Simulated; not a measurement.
# Si4Cl2H4, a composed functional: a self-consistent calculation at fixed positions

Program: an electronic-structure code (development build), plane waves with its own PAW datasets. The cell is a known structure type with other elements put in, at an estimated volume. It was generated, and needn't be a real material.

## Input

Lengths are in Å, energies in eV and positions fractional. Keys for the starting density, mixing and convergence are left out.

```yaml
crystal:
  lattice:
    - [4.837764, 2.996261, 0.0]
    - [4.837764, -2.996261, 0.0]
    - [0.0, 0.0, -5.289957]
  atoms:
    - { symbol: Si, position: [0.3338, 0.0278, 0.731] }
    - { symbol: Si, position: [0.6662, 0.9722, 0.231] }
    - { symbol: Si, position: [0.9722, 0.6662, 0.731] }
    - { symbol: Si, position: [0.0278, 0.3338, 0.231] }
    - { symbol: Cl, position: [0.2125, 0.7875, 0.77] }
    - { symbol: Cl, position: [0.7875, 0.2125, 0.27] }
    - { symbol: H, position: [0.3441, 0.0913, 0.376] }
    - { symbol: H, position: [0.6559, 0.9087, 0.876] }
    - { symbol: H, position: [0.9087, 0.6559, 0.376] }
    - { symbol: H, position: [0.0913, 0.3441, 0.876] }
kpoints:
  mp_grid: { grid: [4, 4, 4], shift: [0.0, 0.0, 0.0] }
magnetization:
  spin_polarized: false
scf:
  occupations: { method: fermi_dirac, width: 0.0519 }
  lower_state_search: "off"
hamiltonian:
  pseudopotentials: { kind: paw }
  xc:
    exchange: { pbe: { weight: 1.0, kappa: 0.931, mu: 0.2196 } }
    correlation: { pbe: { weight: 1.0, beta: 0.0697 } }
basis:
  ecutwfc: 420
```

## Result

- Free energy: -4755.0284 eV per cell, -475.5028 eV per atom (its zero depends on the PAW datasets)
- Energy extrapolated to zero smearing: -4755.0054 eV per cell
- Valence electrons: 34
- k-points at the start of the run: 21
- Spin: not polarised

Electrons near each atom are the smooth valence density's integral over a sphere (radii in Å: Si 1.40, Cl 1.28, H 0.66). The spheres may overlap, only waves up to 11 Å⁻¹ are summed, and the values aren't ionic charges.

| Atom | Electrons |
|---|---|
| Si 1 | 4.10 |
| Si 2 | 4.10 |
| Si 3 | 4.10 |
| Si 4 | 4.10 |
| Cl 5 | 6.91 |
| Cl 6 | 6.91 |
| H 7 | 0.64 |
| H 8 | 0.64 |
| H 9 | 0.64 |
| H 10 | 0.64 |

Long-wave Fourier components of the smooth valence density, as its integral over the cell times exp(-iG·r), in electrons:

| h k l | d, Å | Re | Im |
|---|---|---|---|
| 0 1 0 | 5.095 | 5.49 | 0.00 |
| 1 0 0 | 5.095 | 5.49 | 0.00 |
| 1 1 0 | 4.838 | 0.74 | 0.00 |
| 0 1 1 | 3.670 | -10.3 | 0.45 |
| 0 1 -1 | 3.670 | 10.3 | 0.45 |
| 1 0 1 | 3.670 | 10.3 | -0.45 |
| 1 0 -1 | 3.670 | -10.3 | -0.45 |
| 1 -1 0 | 2.996 | -7.61 | 0.00 |
| 1 2 0 | 2.840 | -1.67 | 0.00 |
| 2 1 0 | 2.840 | -1.67 | 0.00 |
| 0 0 2 | 2.645 | -8.11 | 3.08 |
| 1 -1 1 | 2.607 | 3.31 | 1.55 |
| 1 -1 -1 | 2.607 | -3.31 | 1.55 |
| 0 2 0 | 2.547 | -4.19 | 0.00 |

This state isn't known to be the ground state.
